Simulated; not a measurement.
# Ga4Ca4N4, r2SCAN: a self-consistent calculation at fixed positions

Program: an electronic-structure code (development build), plane waves with its own PAW datasets. The cell is strained, with displaced atoms. It was generated, and needn't be a real material.

## Input

Lengths are in Å, energies in eV and positions fractional. Keys for the starting density, mixing and convergence are left out.

```yaml
crystal:
  lattice:
    - [7.074104, 0.059645, 0.182907]
    - [0.029822, 3.536515, 0.048807]
    - [3.730667, 0.133151, 7.836685]
  atoms:
    - { symbol: Ga, position: [0.455188, 0.497553, 0.084616] }
    - { symbol: Ga, position: [0.958815, 0.51197, 0.085377] }
    - { symbol: Ga, position: [0.301611, 0.004142, 0.916108] }
    - { symbol: Ga, position: [0.784754, 0.998623, 0.916469] }
    - { symbol: Ca, position: [0.17808, 0.494876, 0.644446] }
    - { symbol: Ca, position: [0.669587, 0.495038, 0.648272] }
    - { symbol: Ca, position: [0.086923, 0.999559, 0.350831] }
    - { symbol: Ca, position: [0.577107, 0.005723, 0.350252] }
    - { symbol: "N", position: [0.337677, 0.500165, 0.324887] }
    - { symbol: "N", position: [0.832701, 0.493942, 0.335631] }
    - { symbol: "N", position: [0.407059, 0.007111, 0.672719] }
    - { symbol: "N", position: [0.911155, 0.004382, 0.668959] }
kpoints:
  mp_grid: { grid: [3, 5, 3], shift: [0.0, 0.0, 0.5] }
magnetization:
  spin_polarized: false
scf:
  occupations: { method: gaussian, width: 0.0644 }
  lower_state_search: "off"
hamiltonian:
  pseudopotentials: { kind: paw }
  xc: r2scan
basis:
  ecutwfc: 500
```

## Result

- Free energy: -23996.8036 eV per cell, -1999.7336 eV per atom (its zero depends on the PAW datasets)
- Energy extrapolated to zero smearing: -23996.8004 eV per cell
- Valence electrons: 112
- k-points at the start of the run: 23
- Spin: not polarised

Electrons near each atom are the smooth valence density's integral over a sphere (radii in Å: Ga 1.40, Ca 1.40, N 1.02). The spheres may overlap, only waves up to 11 Å⁻¹ are summed, and the values aren't ionic charges.

| Atom | Electrons |
|---|---|
| Ga 1 | 12.30 |
| Ga 2 | 12.13 |
| Ga 3 | 12.22 |
| Ga 4 | 12.18 |
| Ca 5 | 8.59 |
| Ca 6 | 8.61 |
| Ca 7 | 8.60 |
| Ca 8 | 8.60 |
| N 9 | 4.87 |
| N 10 | 4.80 |
| N 11 | 4.84 |
| N 12 | 4.81 |

Long-wave Fourier components of the smooth valence density, as the integral over the cell of the density times exp(-iG·r), in electrons:

| h k l | d, Å | Re | Im |
|---|---|---|---|
| 0 0 1 | 7.736 | 11.2 | -0.34 |
| 1 0 1 | 6.554 | -1.42 | -0.32 |
| 1 0 0 | 6.309 | -1.83 | -0.59 |
| 1 0 2 | 4.270 | -0.45 | -0.59 |
| 1 0 -1 | 4.069 | -0.40 | 0.80 |
| 0 0 2 | 3.868 | 3.48 | -0.27 |
| 0 1 0 | 3.535 | 0.02 | -0.64 |
| 2 0 1 | 3.533 | 0.19 | 1.53 |
| 2 0 2 | 3.277 | 0.60 | -13.3 |
| 0 1 1 | 3.248 | 0.96 | 13.8 |
| 0 1 -1 | 3.184 | -0.29 | -11.9 |
| 2 0 0 | 3.154 | -1.10 | 12.5 |
| 1 1 1 | 3.146 | -1.16 | 0.88 |
| 1 1 0 | 3.088 | -1.04 | 1.26 |

This state isn't known to be the ground state.
